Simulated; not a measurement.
# CoO2H2, LDA with spin-orbit coupling: a self-consistent calculation at fixed positions

Program: an electronic-structure code (development build), plane waves with its own PAW datasets. The cell is a known structure type with other elements put in, then strained and with its atoms displaced. It was generated, and needn't be a real material.

## Input

Lengths are in Å, energies in eV and positions fractional. Keys for the starting density, mixing and convergence are left out.

```yaml
crystal:
  lattice:
    - [3.199714, 0.054732, -0.038509]
    - [-1.552458, 2.718509, -0.0113]
    - [-0.056727, -0.051972, 4.890418]
  atoms:
    - { symbol: Co, position: [0.990952, 0.99662, 0.985788], spin: 3, spin_axis: [-0.86878, 0.49267, 0.04996] }
    - { symbol: O, position: [0.361195, 0.675614, 0.217401] }
    - { symbol: O, position: [0.681115, 0.358875, 0.777779] }
    - { symbol: H, position: [0.326348, 0.67486, 0.459015] }
    - { symbol: H, position: [0.6554, 0.332384, 0.55494] }
kpoints:
  mp_grid: { grid: [6, 7, 4], shift: [0.0, 0.5, 0.5] }
magnetization:
  noncollinear: true
  spin_orbit: true
scf:
  occupations: { method: fermi_dirac }
hamiltonian:
  pseudopotentials: { kind: paw_fr }
  xc: lda
basis:
  ecutwfc: 420
```

## Result

- Free energy: -6202.5143 eV per cell, -1240.5029 eV per atom (its zero depends on the PAW datasets)
- Energy extrapolated to zero smearing: -6202.4490 eV per cell
- Valence electrons: 31
- k-points at the start of the run: 168
- Spin: spinor wavefunctions
- Total spin moment of the cell: about (-0.7, -0.6, -2.9) μB

Electrons near each atom are the smooth valence density's integral over a sphere (radii in Å: Co 1.39, O 0.95, H 0.66). The spheres may overlap, only waves up to 11 Å⁻¹ are summed, and the values aren't ionic charges. The spin moments are the program's own, under a smooth weight round each atom that overlaps its neighbours', so an atom can show some of a neighbour's spin and they needn't add up to the total.

| Atom | Electrons | Spin moment (x, y, z), μB |
|---|---|---|
| Co 1 | 16.45 | -0.56, -0.50, -2.38 |
| O 2 | 5.61 | -0.07, -0.06, -0.29 |
| O 3 | 5.72 | -0.08, -0.07, -0.33 |
| H 4 | 0.63 | -0.02, -0.02, -0.09 |
| H 5 | 0.77 | -0.02, -0.02, -0.10 |

Long-wave Fourier components of the smooth valence density, as the integral over the cell of the density times exp(-iG·r), in electrons:

| h k l | d, Å | Re | Im |
|---|---|---|---|
| 0 0 1 | 4.888 | 15.4 | 1.39 |
| 1 0 0 | 2.805 | 7.07 | 1.28 |
| 0 1 0 | 2.744 | 6.99 | 0.74 |
| 1 -1 0 | 2.723 | 7.97 | 0.45 |
| 1 0 -1 | 2.466 | 17.2 | -1.12 |
| 0 0 2 | 2.444 | 4.40 | 1.71 |
| 0 1 -1 | 2.415 | 4.30 | 0.11 |
| 1 0 1 | 2.401 | 4.21 | 2.40 |
| 1 -1 -1 | 2.388 | 3.95 | -0.28 |
| 0 1 1 | 2.372 | 16.6 | 0.67 |
| 1 -1 1 | 2.370 | 17.3 | 1.32 |
| 1 0 -2 | 1.872 | 12.8 | -1.90 |
| 0 1 -2 | 1.845 | 9.96 | -1.53 |
| 1 -1 -2 | 1.827 | 9.12 | -1.25 |

This state isn't known to be the ground state.
